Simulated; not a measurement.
# NiS2Li, r2SCAN0: a self-consistent calculation at fixed positions

Program: an electronic-structure code (development build), plane waves with its own PAW datasets. The cell is a known structure type with other elements put in, then strained and with its atoms displaced. It was generated, and needn't be a real material.

## Input

Lengths are in Å, energies in eV and positions fractional. Keys for the starting density, mixing and convergence are left out.

```yaml
crystal:
  lattice:
    - [1.712074, 2.997085, -0.040137]
    - [-1.68296, 2.980276, -0.088632]
    - [0.084473, -0.129501, 6.056398]
  atoms:
    - { symbol: Ni, position: [0.989177, 0.996912, 0.995308], spin: 2.0 }
    - { symbol: S, position: [0.344967, 0.320568, 0.22921] }
    - { symbol: S, position: [0.663422, 0.675726, 0.773239] }
    - { symbol: Li, position: [0.990211, 0.006183, 0.499846] }
kpoints:
  mp_grid: { grid: [4, 4, 2], shift: [0, 0, 0] }
magnetization:
  spin_polarized: true
scf:
  occupations: { method: fermi_dirac, width: 0.1215 }
hamiltonian:
  pseudopotentials: { kind: paw }
  xc: r2scan0
basis:
  ecutwfc: 500
```

## Result

The hybrid ran on the mesh above. Its free energy and density were then corrected to a 6×6×3 mesh, by adding the change that an r2SCAN run showed between the two meshes.

- Free energy: -7862.1862 eV per cell, -1965.5465 eV per atom (its zero depends on the PAW datasets)
- Valence electrons: 33
- k-points at the start of the run: 20
- Spin: collinear
- Total spin moment of the cell: about 1.0 μB

Electrons near each atom are the smooth valence density's integral over a sphere (radii in Å: Ni 1.38, S 1.32, Li 1.40). The spheres may overlap, only waves up to 11 Å⁻¹ are summed, and the values aren't ionic charges. The spin moments are the program's own, from other spheres that don't overlap.

| Atom | Electrons | Spin moment, μB |
|---|---|---|
| Ni 1 | 17.47 | 1.48 |
| S 2 | 5.35 | -0.21 |
| S 3 | 5.38 | -0.16 |
| Li 4 | 2.79 | 0.01 |

Long-wave Fourier components of the smooth valence density, as its integral over the cell times exp(-iG·r), in electrons:

| h k l | d, Å | Re | Im |
|---|---|---|---|
| 0 0 1 | 6.050 | 15.4 | 0.47 |
| 0 0 2 | 3.025 | 10.3 | 0.89 |
| 1 1 0 | 2.986 | 12.5 | 1.25 |
| 1 0 0 | 2.965 | 12.4 | 1.11 |
| 0 1 0 | 2.937 | 12.9 | 0.17 |
| 1 1 -1 | 2.725 | 7.06 | 0.74 |
| 0 1 -1 | 2.691 | 14.5 | 0.01 |
| 1 0 1 | 2.666 | 7.15 | 1.27 |
| 1 0 -1 | 2.658 | 14.1 | 0.32 |
| 1 1 1 | 2.633 | 14.0 | 1.36 |
| 0 1 1 | 2.596 | 7.06 | 0.67 |
| 1 1 -2 | 2.173 | 13.3 | 0.36 |
| 0 1 -2 | 2.158 | 14.0 | -0.47 |
| 1 0 2 | 2.121 | 12.9 | 1.47 |

This state isn't known to be the ground state.
